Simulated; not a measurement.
# Ru2O4Ni, PBE with spin-orbit coupling: a self-consistent calculation at fixed positions

Program: an electronic-structure code (development build), plane waves with its own PAW datasets. The cell is a crystal's, with a point defect. It was generated, and needn't be a real material.

## Input

Lengths are in Å, energies in eV and positions fractional. Keys for the starting density, mixing and convergence are left out.

```yaml
crystal:
  lattice:
    - [4.893272, 0.013037, 0.099562]
    - [0.013037, 4.752636, -0.034304]
    - [0.068857, -0.023725, 3.290503]
  atoms:
    - { symbol: Ru, position: [0.009644, 0.998002, 0.969663] }
    - { symbol: Ru, position: [0.502964, 0.547637, 0.490609] }
    - { symbol: O, position: [0.307741, 0.324602, 0.982289] }
    - { symbol: O, position: [0.188051, 0.792391, 0.496769] }
    - { symbol: O, position: [0.723367, 0.693681, 0.985202] }
    - { symbol: O, position: [0.793956, 0.17258, 0.459018] }
    - { symbol: Ni, position: [0.071917, 0.521563, 0.903996] }
kpoints:
  mp_grid: { grid: [4, 4, 6], shift: [0.0, 0.0, 0.5] }
magnetization:
  noncollinear: true
  spin_orbit: true
scf:
  occupations: { method: fermi_dirac }
hamiltonian:
  pseudopotentials: { kind: paw_fr }
  xc: pbe
basis:
  ecutwfc: 420
```

## Result

- Free energy: -19862.2451 eV per cell, -2837.4636 eV per atom (its zero depends on the PAW datasets)
- Energy extrapolated to zero smearing: -19862.1480 eV per cell
- Valence electrons: 74
- k-points at the start of the run: 48
- Spin: spinor wavefunctions, with every site's spin moment under 0.01 μB

Electrons near each atom are the smooth valence density's integral over a sphere (radii in Å: Ru 1.40, O 0.95, Ni 1.38). The spheres may overlap, only waves up to 11 Å⁻¹ are summed, and the values aren't ionic charges.

| Atom | Electrons |
|---|---|
| Ru 1 | 15.44 |
| Ru 2 | 15.28 |
| O 3 | 5.94 |
| O 4 | 5.74 |
| O 5 | 5.70 |
| O 6 | 5.55 |
| Ni 7 | 19.69 |

Long-wave Fourier components of the smooth valence density, as its integral over the cell times exp(-iG·r), in electrons:

| h k l | d, Å | Re | Im |
|---|---|---|---|
| 1 0 0 | 4.890 | 15.0 | -6.95 |
| 0 1 0 | 4.752 | -15.4 | 6.64 |
| 1 1 0 | 3.418 | 10.8 | 6.84 |
| 1 -1 0 | 3.398 | 9.13 | 6.67 |
| 0 0 1 | 3.288 | 11.5 | 8.99 |
| 1 0 1 | 2.782 | 26.7 | 3.08 |
| 0 1 -1 | 2.723 | 1.79 | 4.71 |
| 0 1 1 | 2.686 | -1.58 | -7.12 |
| 1 0 -1 | 2.678 | 17.4 | -13.2 |
| 2 0 0 | 2.445 | 10.8 | -10.2 |
| 1 -1 1 | 2.411 | 2.18 | -4.14 |
| 1 1 1 | 2.392 | -24.3 | 0.96 |
| 0 2 0 | 2.376 | 15.0 | -7.78 |
| 1 1 -1 | 2.348 | -16.6 | 13.1 |

This state isn't known to be the ground state.
